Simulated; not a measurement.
# Ni, PBE: a self-consistent calculation at fixed positions

Program: an electronic-structure code (development build), plane waves with its own PAW datasets. The system is an isolated atom, molecule or cluster in a periodic box.

## Input

Lengths are in Å, energies in eV and positions fractional. Keys for the starting density, mixing and convergence are left out.

```yaml
crystal:
  lattice:
    - [6.383127, 0.0, 0.0]
    - [0.0, 8.179236, 0.0]
    - [0.0, 0.0, 6.360995]
  atoms:
    - { symbol: Ni, position: [0.822857, 0.232515, 0.007149] }
kpoints:
  mp_grid: { grid: [1, 1, 1], shift: [0.0, 0.0, 0.0] }
magnetization:
  spin_polarized: false
scf:
  occupations: { method: fermi_dirac }
  lower_state_search: "off"
hamiltonian:
  pseudopotentials: { kind: paw }
  xc: pbe
basis:
  ecutwfc: 420
```

## Result

- Free energy: -5834.8296 eV per cell, -5834.8296 eV per atom (its zero depends on the PAW datasets)
- Energy extrapolated to zero smearing: -5834.5929 eV per cell
- Valence electrons: 18
- k-points at the start of the run: 1
- Spin: not polarised

Electrons near each atom are the smooth valence density's integral over a sphere (radii in Å: Ni 1.38). The spheres may overlap, only waves up to 11 Å⁻¹ are summed, and the values aren't ionic charges.

| Atom | Electrons |
|---|---|
| Ni 1 | 16.79 |

Long-wave Fourier components of the smooth valence density, as its integral over the cell times exp(-iG·r), in electrons:

| h k l | d, Å | Re | Im |
|---|---|---|---|
| 0 1 0 | 8.179 | 1.88 | -17.1 |
| 1 0 0 | 6.383 | 7.36 | 14.9 |
| 0 0 1 | 6.361 | 16.6 | -0.75 |
| 1 1 0 | 5.032 | 15.0 | -5.46 |
| 1 -1 0 | 5.032 | -13.5 | 8.60 |
| 0 1 1 | 5.021 | 1.04 | -16.0 |
| 0 1 -1 | 5.021 | 2.46 | -15.8 |
| 1 0 1 | 4.506 | 7.51 | 13.7 |
| 1 0 -1 | 4.506 | 6.26 | 14.3 |
| 0 2 0 | 4.090 | -14.9 | -3.32 |
| 1 1 1 | 3.946 | 13.9 | -5.76 |
| 1 1 -1 | 3.946 | 14.4 | -4.49 |
| 1 -1 1 | 3.946 | -12.3 | 8.65 |
| 1 -1 -1 | 3.946 | -13.0 | 7.51 |

This state isn't known to be the ground state.
